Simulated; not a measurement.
# BeK3O8, PBEsol: a self-consistent calculation at fixed positions

Program: an electronic-structure code (development build), plane waves with its own PAW datasets. The cell is a crystal's, with a point defect. It was generated, and needn't be a real material.

## Input

Lengths are in Å, energies in eV and positions fractional. Keys for the starting density, mixing and convergence are left out.

```yaml
crystal:
  lattice:
    - [-3.302564, 3.264667, 3.781364]
    - [3.273492, -3.323311, 3.807502]
    - [3.321345, 3.342092, -3.833197]
  atoms:
    - { symbol: Be, position: [0.993343, 0.000543, 0.975795] }
    - { symbol: K, position: [0.498789, 0.48461, 0.012896] }
    - { symbol: K, position: [0.741756, 0.236824, 0.48316] }
    - { symbol: K, position: [0.238195, 0.757109, 0.495776] }
    - { symbol: O, position: [0.30499, 0.316958, 0.275637] }
    - { symbol: O, position: [0.680336, 0.954758, 0.999851] }
    - { symbol: O, position: [0.052504, 0.067629, 0.746234] }
    - { symbol: O, position: [0.951469, 0.688, 0.005526] }
    - { symbol: O, position: [0.213549, 0.220933, 0.412246] }
    - { symbol: O, position: [0.782814, 0.195308, 0.018181] }
    - { symbol: O, position: [0.790309, 0.788919, 0.568533] }
    - { symbol: O, position: [0.186181, 0.775303, 0.992097] }
kpoints:
  mp_grid: { grid: [4, 4, 4], shift: [0.5, 0.0, 0.5] }
magnetization:
  spin_polarized: false
scf:
  occupations: { method: fermi_dirac, width: 0.0312 }
  lower_state_search: "off"
hamiltonian:
  pseudopotentials: { kind: paw }
  xc: pbesol
basis:
  ecutwfc: 420
```

## Result

- Free energy: -9114.0928 eV per cell, -759.5077 eV per atom (its zero depends on the PAW datasets)
- Energy extrapolated to zero smearing: -9114.0481 eV per cell
- Valence electrons: 77
- k-points at the start of the run: 32
- Spin: not polarised

Electrons near each atom are the smooth valence density's integral over a sphere (radii in Å: Be 1.31, K 1.40, O 0.95). The spheres may overlap, only waves up to 11 Å⁻¹ are summed, and the values aren't ionic charges.

| Atom | Electrons |
|---|---|
| Be 1 | 3.02 |
| K 2 | 7.88 |
| K 3 | 7.88 |
| K 4 | 7.88 |
| O 5 | 5.67 |
| O 6 | 5.66 |
| O 7 | 5.52 |
| O 8 | 5.59 |
| O 9 | 5.65 |
| O 10 | 5.68 |
| O 11 | 5.48 |
| O 12 | 5.59 |

Long-wave Fourier components of the smooth valence density, as its integral over the cell times exp(-iG·r), in electrons:

| h k l | d, Å | Re | Im |
|---|---|---|---|
| 0 1 -1 | 5.021 | 6.06 | -1.15 |
| 1 0 -1 | 4.997 | 4.60 | -0.13 |
| 0 1 0 | 4.959 | 5.84 | -1.05 |
| 1 0 0 | 4.944 | 6.23 | 0.01 |
| 0 0 1 | 4.680 | 4.94 | -2.20 |
| 1 -1 0 | 4.654 | 5.15 | -0.15 |
| 1 1 -1 | 3.794 | 1.11 | 1.74 |
| 1 -1 1 | 3.303 | -0.70 | 0.01 |
| 1 -1 -1 | 3.297 | -1.15 | -0.58 |
| 1 1 -2 | 2.971 | 11.1 | 11.3 |
| 0 2 -1 | 2.949 | 11.2 | -8.19 |
| 2 0 -1 | 2.933 | 12.2 | -8.78 |
| 1 1 0 | 2.924 | 10.3 | 9.41 |
| 0 1 -2 | 2.774 | -7.83 | 10.7 |

This state isn't known to be the ground state.
